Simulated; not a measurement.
# Mn8P8Li8Mg, LDA: a self-consistent calculation at fixed positions

Program: an electronic-structure code (development build), plane waves with its own PAW datasets. The cell is a crystal's, with a point defect. It was generated, and needn't be a real material.

## Input

Lengths are in Å, energies in eV and positions fractional. Keys for the starting density, mixing and convergence are left out.

```yaml
crystal:
  lattice:
    - [4.381396, 4.098838, -6.167467]
    - [-0.179939, 8.340549, -0.025717]
    - [4.367826, -0.108503, 6.082772]
  atoms:
    - { symbol: Mn, position: [0.99975, 0.998862, 0.009113], spin: 4.5 }
    - { symbol: Mn, position: [0.996325, 0.516907, 0.982378], spin: -4.5 }
    - { symbol: Mn, position: [0.494138, 0.250385, 0.479305], spin: 4.5 }
    - { symbol: Mn, position: [0.513067, 0.737388, 0.4972], spin: -4.5 }
    - { symbol: Mn, position: [0.222011, 0.140693, 0.25687], spin: 4.5 }
    - { symbol: Mn, position: [0.248549, 0.636419, 0.248222], spin: -4.5 }
    - { symbol: Mn, position: [0.7447, 0.350394, 0.740968], spin: 4.5 }
    - { symbol: Mn, position: [0.731325, 0.876137, 0.781591], spin: -4.5 }
    - { symbol: P, position: [0.108646, 0.201098, 0.887142] }
    - { symbol: P, position: [0.072144, 0.700532, 0.86328] }
    - { symbol: P, position: [0.609638, 0.430773, 0.380785] }
    - { symbol: P, position: [0.612037, 0.944993, 0.35952] }
    - { symbol: P, position: [0.118543, 0.450692, 0.354827] }
    - { symbol: P, position: [0.110928, 0.921255, 0.349171] }
    - { symbol: P, position: [0.634009, 0.197304, 0.873792] }
    - { symbol: P, position: [0.631086, 0.688213, 0.861449] }
    - { symbol: Li, position: [0.239284, 0.372324, 0.757451] }
    - { symbol: Li, position: [0.233537, 0.885743, 0.719191] }
    - { symbol: Li, position: [0.753718, 0.130348, 0.220561] }
    - { symbol: Li, position: [0.737245, 0.615295, 0.239857] }
    - { symbol: Li, position: [0.040576, 0.227032, 0.508018] }
    - { symbol: Li, position: [0.997426, 0.727227, 0.488117] }
    - { symbol: Li, position: [0.5147, 0.991433, 0.018577] }
    - { symbol: Li, position: [0.514429, 0.493816, 0.987296] }
    - { symbol: Mg, position: [0.332149, 0.340715, 0.110104] }
kpoints:
  mp_grid: { grid: [3, 3, 3], shift: [0.5, 0.5, 0.0] }
magnetization:
  spin_polarized: true
scf:
  occupations: { method: fermi_dirac, width: 0.1153 }
hamiltonian:
  pseudopotentials: { kind: paw }
  xc: lda
basis:
  ecutwfc: 420
```

## Result

- Free energy: -40055.7991 eV per cell, -1602.2320 eV per atom (its zero depends on the PAW datasets)
- Energy extrapolated to zero smearing: -40055.5730 eV per cell
- Valence electrons: 194
- k-points at the start of the run: 14
- Spin: collinear
- Total spin moment of the cell: about 0.3 μB

Electrons near each atom are the smooth valence density's integral over a sphere (radii in Å: Mn 1.40, P 1.39, Li 1.40, Mg 1.40). The spheres may overlap, only waves up to 11 Å⁻¹ are summed, and the values aren't ionic charges. The spin moments are the program's own, from other spheres that don't overlap.

| Atom | Electrons | Spin moment, μB |
|---|---|---|
| Mn 1 | 14.20 | 3.40 |
| Mn 2 | 14.49 | 2.94 |
| Mn 3 | 14.22 | 3.36 |
| Mn 4 | 14.05 | 3.66 |
| Mn 5 | 14.18 | -3.41 |
| Mn 6 | 14.34 | -3.12 |
| Mn 7 | 14.20 | -3.35 |
| Mn 8 | 14.28 | -3.22 |
| P 9 | 4.50 | 0.00 |
| P 10 | 4.63 | 0.01 |
| P 11 | 4.55 | 0.00 |
| P 12 | 4.39 | -0.01 |
| P 13 | 4.53 | 0.01 |
| P 14 | 4.58 | 0.00 |
| P 15 | 4.57 | 0.01 |
| P 16 | 4.57 | 0.01 |
| Li 17 | 2.73 | -0.01 |
| Li 18 | 2.54 | -0.01 |
| Li 19 | 2.79 | -0.01 |
| Li 20 | 2.63 | -0.01 |
| Li 21 | 2.64 | 0.00 |
| Li 22 | 2.75 | 0.01 |
| Li 23 | 2.78 | 0.01 |
| Li 24 | 2.74 | 0.01 |
| Mg 25 | 9.27 | 0.01 |

Long-wave Fourier components of the smooth valence density, as its integral over the cell times exp(-iG·r), in electrons:

| h k l | d, Å | Re | Im |
|---|---|---|---|
| 0 1 0 | 7.316 | -5.02 | -7.91 |
| 1 0 0 | 7.219 | -2.49 | -5.42 |
| 1 1 0 | 7.125 | -3.40 | 9.91 |
| 0 0 1 | 7.105 | 9.69 | -8.41 |
| 1 0 -1 | 6.118 | 92.1 | -3.35 |
| 1 1 -1 | 5.582 | -10.4 | 10.1 |
| 0 1 1 | 5.453 | -4.96 | -0.71 |
| 0 1 -1 | 4.802 | 4.19 | -4.01 |
| 1 1 1 | 4.617 | -0.09 | 8.65 |
| 1 0 1 | 4.416 | -8.02 | 0.47 |
| 1 -1 0 | 4.224 | 10.5 | 1.55 |
| 1 2 0 | 4.168 | 8.58 | -6.34 |
| 1 -1 -1 | 4.127 | 5.93 | 11.6 |
| 2 1 0 | 4.114 | 6.28 | -0.04 |

This state isn't known to be the ground state.
